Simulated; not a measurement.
# Ta4Ni2, PBEsol +U: a self-consistent calculation at fixed positions

Program: an electronic-structure code (development build), plane waves with its own PAW datasets. The cell matches entry 1522296 of the Crystallography Open Database, at 1.025 times its volume per atom.

## Input

Lengths are in Å, energies in eV and positions fractional. Keys for the starting density, mixing and convergence are left out.

```yaml
crystal:
  lattice:
    - [-3.13373823, 3.13373823, 2.45617321]
    - [3.13373823, -3.13373823, 2.45617321]
    - [3.13373823, 3.13373823, -2.45617321]
  atoms:
    - { symbol: Ta, position: [0.658, 0.158, 0.816] }
    - { symbol: Ta, position: [0.158, 0.342, 0.5] }
    - { symbol: Ta, position: [0.342, 0.842, 0.184] }
    - { symbol: Ta, position: [0.842, 0.658, 0.5] }
    - { symbol: Ni, position: [0.25, 0.25, 0.0], spin: 2, spin_axis: [0.30694, 0.92082, -0.24058] }
    - { symbol: Ni, position: [0.75, 0.75, 0.0], spin: 2, spin_axis: [-0.76129, -0.25376, 0.59669] }
kpoints:
  mp_grid: { grid: [5, 5, 4], shift: [0.5, 0.5, 0.5] }
magnetization:
  noncollinear: true
  spin_orbit: false
scf:
  occupations: { method: fermi_dirac, width: 0.0135 }
hamiltonian:
  pseudopotentials: { kind: paw }
  xc: pbesol
  hubbard:
    projectors: all-electron-ortho-atomic
    sites: [{ species: Ni, l: d, u_eff: 5.93 }]
basis:
  ecutwfc: 420
```

## Result

- Free energy: -50831.1143 eV per cell, -8471.8524 eV per atom (its zero depends on the PAW datasets)
- Energy extrapolated to zero smearing: -50831.1123 eV per cell
- Valence electrons: 88
- k-points at the start of the run: 100
- Spin: spinor wavefunctions, with every site's spin moment under 0.01 μB

Electrons near each atom are the smooth valence density's integral over a sphere (radii in Å: Ta 1.40, Ni 1.38). The spheres may overlap, only waves up to 11 Å⁻¹ are summed, and the values aren't ionic charges.

| Atom | Electrons |
|---|---|
| Ta 1 | 11.18 |
| Ta 2 | 11.18 |
| Ta 3 | 11.18 |
| Ta 4 | 11.18 |
| Ni 5 | 18.23 |
| Ni 6 | 18.23 |

Eigenvalues of the Hubbard occupation matrices (spin and orbital together):

- Ni 5 3d: 0.84 0.84 0.88 0.88 0.91 0.91 0.92 0.92 0.92 0.92
- Ni 6 3d: 0.84 0.84 0.88 0.88 0.91 0.91 0.92 0.92 0.92 0.92

Long-wave Fourier components of the smooth valence density, as its integral over the cell times exp(-iG·r), in electrons:

| h k l | d, Å | Re | Im |
|---|---|---|---|
| 0 0 1 | 4.432 | 20.4 | 0.00 |
| 1 -1 0 | 4.432 | 20.4 | 0.00 |
| 1 -1 1 | 3.134 | 16.9 | 0.00 |
| 1 -1 -1 | 3.134 | 16.9 | 0.00 |
| 1 1 -1 | 2.456 | -4.82 | 0.00 |
| 0 1 1 | 2.434 | 14.9 | 0.00 |
| 0 1 -2 | 2.434 | -14.9 | 0.00 |
| 1 0 1 | 2.434 | -14.9 | 0.00 |
| 1 0 -2 | 2.434 | 14.9 | 0.00 |
| 1 -2 0 | 2.434 | -14.9 | 0.00 |
| 1 -2 1 | 2.434 | 14.9 | 0.00 |
| 2 -1 0 | 2.434 | 14.9 | 0.00 |
| 2 -1 -1 | 2.434 | -14.9 | 0.00 |
| 0 0 2 | 2.216 | 25.5 | 0.00 |

This state isn't known to be the ground state.
